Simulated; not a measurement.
# Sb2Au3K3, PBE: a self-consistent calculation at fixed positions

Program: an electronic-structure code (development build), plane waves with its own PAW datasets. The cell is a crystal's, with a point defect. It was generated, and needn't be a real material.

## Input

Lengths are in Å, energies in eV and positions fractional. Keys for the starting density, mixing and convergence are left out.

```yaml
crystal:
  lattice:
    - [6.534615, -0.11102, 0.006687]
    - [-3.363453, 5.305906, 0.063655]
    - [-3.291617, 1.895178, 7.069383]
  atoms:
    - { symbol: Sb, position: [0.502554, 0.506211, 0.498589] }
    - { symbol: Au, position: [0.500893, 0.987088, 0.001804] }
    - { symbol: Au, position: [0.997368, 0.501136, 0.995041] }
    - { symbol: Au, position: [0.500696, 0.497806, 0.005779] }
    - { symbol: Sb, position: [0.240632, 0.751224, 0.728284] }
    - { symbol: K, position: [0.758867, 0.24674, 0.276406] }
    - { symbol: K, position: [0.088579, 0.931162, 0.240035] }
    - { symbol: K, position: [0.925401, 0.082853, 0.760089] }
kpoints:
  mp_grid: { grid: [4, 4, 3], shift: [0.5, 0.5, 0.5] }
magnetization:
  spin_polarized: false
scf:
  occupations: { method: fermi_dirac, width: 0.0249 }
  lower_state_search: "off"
hamiltonian:
  pseudopotentials: { kind: paw }
  xc: pbe
basis:
  ecutwfc: 420
```

## Result

- Free energy: -57028.9783 eV per cell, -7128.6223 eV per atom (its zero depends on the PAW datasets)
- Energy extrapolated to zero smearing: -57028.9743 eV per cell
- Valence electrons: 114
- k-points at the start of the run: 24
- Spin: not polarised

Electrons near each atom are the smooth valence density's integral over a sphere (radii in Å: Sb 1.40, Au 1.40, K 1.40). The spheres may overlap, only waves up to 11 Å⁻¹ are summed, and the values aren't ionic charges.

| Atom | Electrons |
|---|---|
| Sb 1 | 12.88 |
| Au 2 | 17.81 |
| Au 3 | 17.83 |
| Au 4 | 17.81 |
| Sb 5 | 13.13 |
| K 6 | 8.08 |
| K 7 | 7.85 |
| K 8 | 7.84 |

Long-wave Fourier components of the smooth valence density, as its integral over the cell times exp(-iG·r), in electrons:

| h k l | d, Å | Re | Im |
|---|---|---|---|
| 0 0 1 | 7.049 | 36.4 | 5.12 |
| 1 -1 -1 | 5.460 | -14.8 | 6.72 |
| 1 0 0 | 5.306 | -15.1 | -5.09 |
| 0 1 0 | 5.062 | -15.6 | 6.20 |
| 1 -1 0 | 4.950 | -14.8 | 0.68 |
| 1 0 -1 | 4.820 | -14.8 | -1.23 |
| 0 1 1 | 4.748 | -15.1 | -0.20 |
| 1 -1 -2 | 3.877 | 7.44 | 1.51 |
| 1 0 1 | 3.828 | 7.51 | 2.46 |
| 0 1 -1 | 3.677 | 7.80 | 0.33 |
| 0 0 2 | 3.524 | 23.5 | -1.13 |
| 1 -1 1 | 3.364 | -28.0 | -4.57 |
| 0 1 2 | 3.334 | -27.1 | -2.62 |
| 1 0 -2 | 3.318 | -27.5 | 3.10 |

This state isn't known to be the ground state.
